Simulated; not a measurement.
# ScNi2Sn, a composed functional: a self-consistent calculation at fixed positions

Program: an electronic-structure code (development build), plane waves with its own PAW datasets. The cell is a known structure type with other elements put in, then strained and with its atoms displaced. It was generated, and needn't be a real material.

## Input

Lengths are in Å, energies in eV and positions fractional. Keys for the starting density, mixing and convergence are left out.

```yaml
crystal:
  lattice:
    - [-0.010834, 3.17881, 3.115041]
    - [3.015213, 0.043283, 3.060923]
    - [3.102587, 3.212066, -0.044091]
  atoms:
    - { symbol: Sc, position: [0.476669, 0.464892, 0.507587] }
    - { symbol: Ni, position: [0.244954, 0.243536, 0.27441], spin: 2.0 }
    - { symbol: Ni, position: [0.730861, 0.7578, 0.753466], spin: 2.0 }
    - { symbol: Sn, position: [0.039137, 0.987044, 0.992873] }
kpoints:
  mp_grid: { grid: [5, 5, 5], shift: [0, 0, 0] }
magnetization:
  spin_polarized: true
scf:
  occupations: { method: cold, width: 0.0448 }
hamiltonian:
  pseudopotentials: { kind: paw }
  xc: { exchange: pbesol, correlation: pbesol, exx: { coeff: 0.275 } }
basis:
  ecutwfc: 420
```

## Result

- Free energy: -19725.9850 eV per cell, -4931.4963 eV per atom (its zero depends on the PAW datasets)
- Energy extrapolated to zero smearing: -19725.9850 eV per cell
- Valence electrons: 61
- k-points at the start of the run: 63
- Spin: collinear
- Total spin moment of the cell: about 1.2 μB

Electrons near each atom are the smooth valence density's integral over a sphere (radii in Å: Sc 1.40, Ni 1.38, Sn 1.40). The spheres may overlap, only waves up to 11 Å⁻¹ are summed, and the values aren't ionic charges. The spin moments are the program's own, from other spheres that don't overlap.

| Atom | Electrons | Spin moment, μB |
|---|---|---|
| Sc 1 | 9.72 | -0.05 |
| Ni 2 | 17.78 | 0.71 |
| Ni 3 | 17.79 | 0.72 |
| Sn 4 | 12.54 | 0.03 |

Long-wave Fourier components of the smooth valence density, as the integral over the cell of the density times exp(-iG·r), in electrons:

| h k l | d, Å | Re | Im |
|---|---|---|---|
| 0 0 1 | 3.661 | 0.24 | 0.95 |
| 1 0 0 | 3.610 | 0.66 | -3.47 |
| 1 1 1 | 3.591 | 4.40 | -3.46 |
| 0 1 0 | 3.525 | 3.60 | -0.83 |
| 1 0 1 | 3.173 | -12.9 | -0.73 |
| 1 1 0 | 3.109 | -13.4 | -1.03 |
| 0 1 1 | 3.062 | -13.0 | 4.72 |
| 1 1 2 | 2.231 | 32.9 | -1.55 |
| 2 1 1 | 2.225 | 32.3 | 1.30 |
| 1 0 -1 | 2.217 | 32.7 | 2.92 |
| 0 1 -1 | 2.216 | 32.8 | 3.30 |
| 1 -1 0 | 2.177 | 32.2 | -0.39 |
| 1 2 1 | 2.148 | 31.7 | 1.57 |
| 1 0 2 | 1.921 | 4.56 | -1.32 |

This state isn't known to be the ground state.
